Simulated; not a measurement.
# Li4Se2O8, a composed functional: a self-consistent calculation at fixed positions

Program: an electronic-structure code (development build), plane waves with its own PAW datasets. The cell is a known structure type with other elements put in, at an estimated volume. It was generated, and needn't be a real material.

## Input

Lengths are in Å, energies in eV and positions fractional. Keys for the starting density, mixing and convergence are left out.

```yaml
crystal:
  lattice:
    - [2.735262, 4.05914, 0.0]
    - [2.735262, -4.05914, 0.0]
    - [0.0, 0.0, -6.17056]
  atoms:
    - { symbol: Li, position: [0.5, 0.5, 0.0] }
    - { symbol: Li, position: [0.5, 0.5, 0.5] }
    - { symbol: Li, position: [0.195, 0.805, 0.75] }
    - { symbol: Li, position: [0.805, 0.195, 0.25] }
    - { symbol: Se, position: [0.857, 0.143, 0.75] }
    - { symbol: Se, position: [0.143, 0.857, 0.25] }
    - { symbol: O, position: [0.246, 0.754, 0.4425] }
    - { symbol: O, position: [0.754, 0.246, 0.9425] }
    - { symbol: O, position: [0.754, 0.246, 0.5575] }
    - { symbol: O, position: [0.246, 0.754, 0.0575] }
    - { symbol: O, position: [0.7354, 0.8134, 0.75] }
    - { symbol: O, position: [0.2646, 0.1866, 0.25] }
    - { symbol: O, position: [0.8134, 0.7354, 0.25] }
    - { symbol: O, position: [0.1866, 0.2646, 0.75] }
kpoints:
  mp_grid: { grid: [4, 4, 3], shift: [0.0, 0.0, 0.5] }
magnetization:
  spin_polarized: false
scf:
  occupations: { method: fermi_dirac, width: 0.1431 }
  lower_state_search: "off"
hamiltonian:
  pseudopotentials: { kind: paw }
  xc: { exchange: { slater: 0.51, pbe: 0.49 }, correlation: pbe }
basis:
  ecutwfc: 420
```

## Result

- Free energy: -16069.1209 eV per cell, -1147.7944 eV per atom (its zero depends on the PAW datasets)
- Energy extrapolated to zero smearing: -16069.1209 eV per cell
- Valence electrons: 92
- k-points at the start of the run: 14
- Spin: not polarised

Electrons near each atom are the smooth valence density's integral over a sphere (radii in Å: Li 1.40, Se 1.40, O 0.95). The spheres may overlap, only waves up to 11 Å⁻¹ are summed, and the values aren't ionic charges.

| Atom | Electrons |
|---|---|
| Li 1 | 3.09 |
| Li 2 | 3.09 |
| Li 3 | 3.21 |
| Li 4 | 3.21 |
| Se 5 | 21.85 |
| Se 6 | 21.85 |
| O 7 | 6.18 |
| O 8 | 6.18 |
| O 9 | 6.18 |
| O 10 | 6.18 |
| O 11 | 6.07 |
| O 12 | 6.07 |
| O 13 | 6.07 |
| O 14 | 6.07 |

Long-wave Fourier components of the smooth valence density, as its integral over the cell times exp(-iG·r), in electrons:

| h k l | d, Å | Re | Im |
|---|---|---|---|
| 0 1 0 | 4.537 | 16.7 | 0.00 |
| 1 0 0 | 4.537 | 16.7 | 0.00 |
| 1 -1 0 | 4.059 | -6.96 | 0.00 |
| 0 1 1 | 3.655 | 22.3 | 0.00 |
| 0 1 -1 | 3.655 | -22.3 | 0.00 |
| 1 0 1 | 3.655 | -22.3 | 0.00 |
| 1 0 -1 | 3.655 | 22.3 | 0.00 |
| 1 -1 1 | 3.391 | -28.9 | 0.00 |
| 1 -1 -1 | 3.391 | 28.9 | 0.00 |
| 0 0 2 | 3.085 | -25.7 | 0.00 |
| 1 1 0 | 2.735 | 27.6 | 0.00 |
| 0 1 2 | 2.551 | -18.5 | 0.00 |
| 0 1 -2 | 2.551 | -18.5 | 0.00 |
| 1 0 2 | 2.551 | -18.5 | 0.00 |

This state isn't known to be the ground state.
